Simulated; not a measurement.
# Pt2Tl4O6Mg2Si2, r2SCAN: a self-consistent calculation at fixed positions

Program: an electronic-structure code (development build), plane waves with its own PAW datasets. The cell is a stack of two films. It was generated, and needn't be a real material.

## Input

Lengths are in Å, energies in eV and positions fractional. Keys for the starting density, mixing and convergence are left out.

```yaml
crystal:
  lattice:
    - [5.165026, 0.016532, 0.025896]
    - [-1.948467, -5.102731, 0.056131]
    - [0.044801, -0.116809, 8.916206]
  atoms:
    - { symbol: Pt, position: [0.429586, 0.921229, 0.458954] }
    - { symbol: Pt, position: [0.202484, 0.030976, 0.152606] }
    - { symbol: Tl, position: [0.879273, 0.73841, 0.381408] }
    - { symbol: Tl, position: [0.238453, 0.35351, 0.47742] }
    - { symbol: Tl, position: [0.726667, 0.206623, 0.180258] }
    - { symbol: Tl, position: [0.365986, 0.64429, 0.096088] }
    - { symbol: O, position: [0.42373, 0.248871, 0.694188] }
    - { symbol: O, position: [0.258602, 0.080133, 0.926489] }
    - { symbol: O, position: [0.935012, 0.195154, 0.765955] }
    - { symbol: O, position: [0.34615, 0.802921, 0.724974] }
    - { symbol: O, position: [0.860015, 0.671954, 0.86303] }
    - { symbol: O, position: [0.864573, 0.819592, 0.626199] }
    - { symbol: Mg, position: [0.343639, 0.507219, 0.843672] }
    - { symbol: Mg, position: [0.720095, 0.228984, 0.926577] }
    - { symbol: Si, position: [0.095532, 0.961355, 0.749207] }
    - { symbol: Si, position: [0.65889, 0.06393, 0.651461] }
kpoints:
  mp_grid: { grid: [4, 4, 2], shift: [0.5, 0.5, 0.5] }
magnetization:
  spin_polarized: false
scf:
  occupations: { method: methfessel_paxton, width: 0.0185 }
  lower_state_search: "off"
hamiltonian:
  pseudopotentials: { kind: paw }
  xc: r2scan
basis:
  ecutwfc: 500
```

## Result

- Free energy: -79449.9197 eV per cell, -4965.6200 eV per atom (its zero depends on the PAW datasets)
- Energy extrapolated to zero smearing: -79449.9197 eV per cell
- Valence electrons: 152
- k-points at the start of the run: 16
- Spin: not polarised

Electrons near each atom are the smooth valence density's integral over a sphere (radii in Å: Pt 1.40, Tl 1.40, O 0.95, Mg 1.40, Si 1.40). The spheres may overlap, only waves up to 11 Å⁻¹ are summed, and the values aren't ionic charges.

| Atom | Electrons |
|---|---|
| Pt 1 | 17.27 |
| Pt 2 | 17.18 |
| Tl 3 | 11.39 |
| Tl 4 | 11.34 |
| Tl 5 | 11.56 |
| Tl 6 | 11.43 |
| O 7 | 5.83 |
| O 8 | 5.81 |
| O 9 | 5.99 |
| O 10 | 5.88 |
| O 11 | 5.65 |
| O 12 | 5.90 |
| Mg 13 | 9.52 |
| Mg 14 | 9.68 |
| Si 15 | 6.40 |
| Si 16 | 5.41 |

Long-wave Fourier components of the smooth valence density, as its integral over the cell times exp(-iG·r), in electrons:

| h k l | d, Å | Re | Im |
|---|---|---|---|
| 0 0 1 | 8.914 | 1.93 | 0.80 |
| 0 1 0 | 5.095 | 22.7 | -2.06 |
| 1 0 0 | 4.819 | -10.9 | -20.9 |
| 0 1 1 | 4.474 | -2.42 | -23.8 |
| 0 0 2 | 4.457 | 1.92 | 2.07 |
| 0 1 -1 | 4.375 | -8.73 | -3.87 |
| 1 -1 0 | 4.374 | -3.26 | -5.55 |
| 1 0 1 | 4.272 | -0.09 | -1.31 |
| 1 0 -1 | 4.206 | 4.56 | 1.49 |
| 1 -1 -1 | 3.935 | 4.51 | -7.55 |
| 1 -1 1 | 3.918 | -10.7 | 2.80 |
| 0 1 2 | 3.399 | -5.64 | -9.01 |
| 0 1 -2 | 3.312 | 4.00 | 17.2 |
| 1 0 2 | 3.303 | -19.0 | -4.45 |

This state isn't known to be the ground state.
